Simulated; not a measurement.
# GdB6, PBE: a self-consistent calculation at fixed positions

Program: an electronic-structure code (development build), plane waves with its own PAW datasets. The cell matches entry 1009053 of the Crystallography Open Database, at 0.972 times its volume per atom.

## Input

Lengths are in Å, energies in eV and positions fractional. Keys for the starting density, mixing and convergence are left out.

```yaml
crystal:
  lattice:
    - [4.07253027, 0.0, 0.0]
    - [0.0, 4.07253027, 0.0]
    - [0.0, 0.0, 4.07253027]
  atoms:
    - { symbol: Gd, position: [0.0, 0.0, 0.0] }
    - { symbol: B, position: [0.207, 0.5, 0.5] }
    - { symbol: B, position: [0.5, 0.207, 0.5] }
    - { symbol: B, position: [0.793, 0.5, 0.5] }
    - { symbol: B, position: [0.5, 0.793, 0.5] }
    - { symbol: B, position: [0.5, 0.5, 0.207] }
    - { symbol: B, position: [0.5, 0.5, 0.793] }
kpoints:
  mp_grid: { grid: [5, 5, 5], shift: [0.5, 0.5, 0.5] }
magnetization:
  spin_polarized: true
scf:
  occupations: { method: gaussian, width: 0.0132 }
hamiltonian:
  pseudopotentials: { kind: paw }
  xc: pbe
basis:
  ecutwfc: 420
```

## Result

- Free energy: -10270.6423 eV per cell, -1467.2346 eV per atom (its zero depends on the PAW datasets)
- Energy extrapolated to zero smearing: -10270.6421 eV per cell
- Valence electrons: 36
- k-points at the start of the run: 10
- Spin: collinear
- Total spin moment of the cell: about 6.6 μB

Electrons near each atom are the smooth valence density's integral over a sphere (radii in Å: Gd 1.40, B 1.15). The spheres may overlap, only waves up to 11 Å⁻¹ are summed, and the values aren't ionic charges. The spin moments are the program's own, from other spheres that don't overlap.

| Atom | Electrons | Spin moment, μB |
|---|---|---|
| Gd 1 | 15.67 | 6.67 |
| B 2 | 3.80 | -0.01 |
| B 3 | 3.80 | -0.01 |
| B 4 | 3.80 | -0.01 |
| B 5 | 3.80 | -0.01 |
| B 6 | 3.80 | -0.01 |
| B 7 | 3.80 | -0.01 |

Long-wave Fourier components of the smooth valence density, as its integral over the cell times exp(-iG·r), in electrons:

| h k l | d, Å | Re | Im |
|---|---|---|---|
| 0 0 1 | 4.072 | 5.87 | 0.00 |
| 0 1 0 | 4.072 | 5.87 | 0.00 |
| 1 0 0 | 4.072 | 5.87 | 0.00 |
| 0 1 1 | 2.880 | 11.3 | 0.00 |
| 0 1 -1 | 2.880 | 11.3 | 0.00 |
| 1 0 1 | 2.880 | 11.3 | 0.00 |
| 1 0 -1 | 2.880 | 11.3 | 0.00 |
| 1 1 0 | 2.880 | 11.3 | 0.00 |
| 1 -1 0 | 2.880 | 11.3 | 0.00 |
| 1 1 1 | 2.351 | 9.68 | 0.00 |
| 1 1 -1 | 2.351 | 9.68 | 0.00 |
| 1 -1 1 | 2.351 | 9.68 | 0.00 |
| 1 -1 -1 | 2.351 | 9.68 | 0.00 |
| 0 0 2 | 2.036 | 8.13 | 0.00 |

This state isn't known to be the ground state.
